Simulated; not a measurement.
# Ga4Cl4Se4, revPBE: a self-consistent calculation at fixed positions

Program: an electronic-structure code (development build), plane waves with its own PAW datasets. The cell is a known structure type with other elements put in, at an estimated volume. It was generated, and needn't be a real material.

## Input

Lengths are in Å, energies in eV and positions fractional. Keys for the starting density, mixing and convergence are left out.

```yaml
crystal:
  lattice:
    - [5.669592, 0.0, 0.0]
    - [0.0, 14.015093, 0.0]
    - [0.0, 0.0, 3.954764]
  atoms:
    - { symbol: Ga, position: [0.0208, 0.3135, 0.0] }
    - { symbol: Ga, position: [0.9792, 0.6865, 0.0] }
    - { symbol: Ga, position: [0.5208, 0.1865, 0.5] }
    - { symbol: Ga, position: [0.4792, 0.8135, 0.5] }
    - { symbol: Cl, position: [0.2636, 0.428, 0.0] }
    - { symbol: Cl, position: [0.7364, 0.572, 0.0] }
    - { symbol: Cl, position: [0.7636, 0.072, 0.5] }
    - { symbol: Cl, position: [0.2364, 0.928, 0.5] }
    - { symbol: Se, position: [0.245, 0.1563, 0.0] }
    - { symbol: Se, position: [0.755, 0.8437, 0.0] }
    - { symbol: Se, position: [0.745, 0.3437, 0.5] }
    - { symbol: Se, position: [0.255, 0.6563, 0.5] }
kpoints:
  mp_grid: { grid: [3, 2, 5], shift: [0.5, 0.5, 0.0] }
magnetization:
  spin_polarized: false
scf:
  occupations: { method: fermi_dirac }
  lower_state_search: "off"
hamiltonian:
  pseudopotentials: { kind: paw }
  xc: revpbe
basis:
  ecutwfc: 420
```

## Result

- Free energy: -41380.1172 eV per cell, -3448.3431 eV per atom (its zero depends on the PAW datasets)
- Energy extrapolated to zero smearing: -41380.1172 eV per cell
- Valence electrons: 144
- k-points at the start of the run: 6
- Spin: not polarised

Electrons near each atom are the smooth valence density's integral over a sphere (radii in Å: Ga 1.40, Cl 1.28, Se 1.40). The spheres may overlap, only waves up to 11 Å⁻¹ are summed, and the values aren't ionic charges.

| Atom | Electrons |
|---|---|
| Ga 1 | 12.12 |
| Ga 2 | 12.12 |
| Ga 3 | 12.12 |
| Ga 4 | 12.12 |
| Cl 5 | 6.28 |
| Cl 6 | 6.28 |
| Cl 7 | 6.28 |
| Cl 8 | 6.28 |
| Se 9 | 14.96 |
| Se 10 | 14.96 |
| Se 11 | 14.96 |
| Se 12 | 14.96 |

Long-wave Fourier components of the smooth valence density, as its integral over the cell times exp(-iG·r), in electrons:

| h k l | d, Å | Re | Im |
|---|---|---|---|
| 0 2 0 | 7.008 | -40.2 | 0.00 |
| 1 1 0 | 5.256 | -14.5 | 0.00 |
| 1 -1 0 | 5.256 | -14.5 | 0.00 |
| 1 2 0 | 4.408 | -28.4 | 0.00 |
| 1 -2 0 | 4.408 | 28.4 | 0.00 |
| 0 1 1 | 3.806 | -4.50 | 0.00 |
| 0 1 -1 | 3.806 | -4.50 | 0.00 |
| 1 3 0 | 3.605 | 35.0 | 0.00 |
| 1 -3 0 | 3.605 | 35.0 | 0.00 |
| 0 4 0 | 3.504 | -38.5 | 0.00 |
| 1 0 1 | 3.244 | 37.4 | 0.00 |
| 1 0 -1 | 3.244 | 37.4 | 0.00 |
| 1 1 1 | 3.160 | -48.5 | 0.00 |
| 1 1 -1 | 3.160 | -48.5 | 0.00 |

This state isn't known to be the ground state.
